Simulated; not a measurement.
# Ta2Br7K2Sr, r2SCAN: a self-consistent calculation at fixed positions

Program: an electronic-structure code (development build), plane waves with its own PAW datasets. The cell is a known structure type with other elements put in, at an estimated volume. It was generated, and needn't be a real material.

## Input

Lengths are in Å, energies in eV and positions fractional. Keys for the starting density, mixing and convergence are left out.

```yaml
crystal:
  lattice:
    - [0.0, 4.977671, 0.0]
    - [4.977671, 0.0, 0.0]
    - [2.488836, 2.488836, -13.603111]
  atoms:
    - { symbol: Ta, position: [0.40372, 0.40372, 0.19256] }
    - { symbol: Ta, position: [0.59628, 0.59628, 0.80744] }
    - { symbol: Br, position: [0.6798, 0.6798, 0.6404] }
    - { symbol: Br, position: [0.3202, 0.3202, 0.3596] }
    - { symbol: Br, position: [0.5, 0.5, 0.0] }
    - { symbol: Br, position: [0.0862, 0.5862, 0.8276] }
    - { symbol: Br, position: [0.5862, 0.0862, 0.8276] }
    - { symbol: Br, position: [0.9138, 0.4138, 0.1724] }
    - { symbol: Br, position: [0.4138, 0.9138, 0.1724] }
    - { symbol: K, position: [0.1934, 0.1934, 0.6132] }
    - { symbol: K, position: [0.8066, 0.8066, 0.3868] }
    - { symbol: Sr, position: [0.0, 0.0, 0.0] }
kpoints:
  mp_grid: { grid: [4, 4, 2], shift: [0.5, 0.5, 0.0] }
magnetization:
  spin_polarized: false
scf:
  occupations: { method: gaussian, width: 0.0148 }
  lower_state_search: "off"
hamiltonian:
  pseudopotentials: { kind: paw }
  xc: r2scan
basis:
  ecutwfc: 500
```

## Result

- Free energy: -46086.0228 eV per cell, -3840.5019 eV per atom (its zero depends on the PAW datasets)
- Energy extrapolated to zero smearing: -46086.0199 eV per cell
- Valence electrons: 103
- k-points at the start of the run: 12
- Spin: not polarised

Electrons near each atom are the smooth valence density's integral over a sphere (radii in Å: Ta 1.40, Br 1.40, K 1.40, Sr 1.40). The spheres may overlap, only waves up to 11 Å⁻¹ are summed, and the values aren't ionic charges.

| Atom | Electrons |
|---|---|
| Ta 1 | 11.71 |
| Ta 2 | 11.71 |
| Br 3 | 6.38 |
| Br 4 | 6.38 |
| Br 5 | 6.32 |
| Br 6 | 6.36 |
| Br 7 | 6.36 |
| Br 8 | 6.36 |
| Br 9 | 6.36 |
| K 10 | 7.79 |
| K 11 | 7.79 |
| Sr 12 | 7.92 |

Long-wave Fourier components of the smooth valence density, as its integral over the cell times exp(-iG·r), in electrons:

| h k l | d, Å | Re | Im |
|---|---|---|---|
| 0 0 1 | 13.603 | 16.0 | 0.00 |
| 0 0 2 | 6.802 | -16.1 | 0.00 |
| 0 1 0 | 4.896 | -14.0 | 0.00 |
| 1 0 0 | 4.896 | -14.0 | 0.00 |
| 0 1 1 | 4.896 | -14.0 | 0.00 |
| 1 0 1 | 4.896 | -14.0 | 0.00 |
| 0 0 3 | 4.534 | -8.69 | 0.00 |
| 0 1 -1 | 4.364 | 3.99 | 0.00 |
| 1 0 -1 | 4.364 | 3.99 | 0.00 |
| 0 1 2 | 4.364 | 3.99 | 0.00 |
| 1 0 2 | 4.364 | 3.99 | 0.00 |
| 0 1 -2 | 3.673 | 22.9 | 0.00 |
| 1 0 -2 | 3.673 | 22.9 | 0.00 |
| 0 1 3 | 3.673 | 22.9 | 0.00 |

This state isn't known to be the ground state.
